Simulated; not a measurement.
# Ge2Fe2O6, PBEsol: a self-consistent calculation at fixed positions

Program: an electronic-structure code (development build), plane waves with its own PAW datasets. The cell is a known structure type with other elements put in, at an estimated volume. It was generated, and needn't be a real material.

## Input

Lengths are in Å, energies in eV and positions fractional. Keys for the starting density, mixing and convergence are left out.

```yaml
crystal:
  lattice:
    - [2.60096725, 4.50500637, 0.0]
    - [-2.60096725, 4.50500637, 0.0]
    - [0.0, -3.00333456, 4.31771305]
  atoms:
    - { symbol: Ge, position: [0.0, 0.0, 0.0] }
    - { symbol: Ge, position: [0.5, 0.5, 0.5] }
    - { symbol: Fe, position: [0.22182, 0.22182, 0.66546] }
    - { symbol: Fe, position: [0.72182, 0.72182, 0.16546] }
    - { symbol: O, position: [0.40214, 0.52234, 0.86092] }
    - { symbol: O, position: [0.93644, 0.40214, 0.86092] }
    - { symbol: O, position: [0.52234, 0.93644, 0.86092] }
    - { symbol: O, position: [0.43644, 0.02234, 0.36092] }
    - { symbol: O, position: [0.02234, 0.90214, 0.36092] }
    - { symbol: O, position: [0.90214, 0.43644, 0.36092] }
  symmetry: { detect: false, time_reversal: true }
kpoints:
  mp_grid: { grid: [4, 4, 4], shift: [0.0, 0.0, 0.5] }
magnetization:
  spin_polarized: true
scf:
  occupations: { method: fermi_dirac }
  lower_state_search: "off"
hamiltonian:
  pseudopotentials: { kind: paw }
  xc: pbesol
basis:
  ecutwfc: 420
```

## Result

- Free energy: -20765.5085 eV per cell, -2076.5508 eV per atom (its zero depends on the PAW datasets)
- Energy extrapolated to zero smearing: -20765.3959 eV per cell
- Valence electrons: 96
- k-points at the start of the run: 32
- Spin: collinear
- Total spin moment of the cell: about 0.0 μB

Electrons near each atom are the smooth valence density's integral over a sphere (radii in Å: Ge 1.40, Fe 1.40, O 0.95). The spheres may overlap, only waves up to 11 Å⁻¹ are summed, and the values aren't ionic charges. The spin moments are the program's own, from other spheres that don't overlap.

| Atom | Electrons | Spin moment, μB |
|---|---|---|
| Ge 1 | 12.80 | 0.01 |
| Ge 2 | 12.80 | -0.01 |
| Fe 3 | 17.22 | -1.45 |
| Fe 4 | 17.22 | 1.45 |
| O 5 | 5.67 | -0.03 |
| O 6 | 5.67 | -0.03 |
| O 7 | 5.67 | -0.03 |
| O 8 | 5.67 | 0.03 |
| O 9 | 5.67 | 0.03 |
| O 10 | 5.67 | 0.03 |

Long-wave Fourier components of the smooth valence density, as its integral over the cell times exp(-iG·r), in electrons:

| h k l | d, Å | Re | Im |
|---|---|---|---|
| 1 1 0 | 3.698 | -8.17 | -14.9 |
| 0 1 -1 | 3.698 | -8.17 | 14.9 |
| 1 0 -1 | 3.698 | -8.17 | 14.9 |
| 0 1 1 | 2.630 | 29.2 | 7.91 |
| 1 0 1 | 2.630 | 29.2 | 7.91 |
| 1 1 -2 | 2.629 | 29.2 | -7.91 |
| 1 -1 0 | 2.601 | 29.4 | 0.00 |
| 1 2 -1 | 2.601 | 29.4 | 0.00 |
| 2 1 -1 | 2.601 | 29.4 | 0.00 |
| 1 2 0 | 2.228 | -7.46 | 6.20 |
| 2 1 0 | 2.228 | 7.46 | -6.20 |
| 1 -1 1 | 2.228 | -7.46 | 6.20 |
| 1 -1 -1 | 2.228 | 7.46 | 6.20 |
| 1 2 -2 | 2.228 | 7.46 | 6.20 |

This state isn't known to be the ground state.
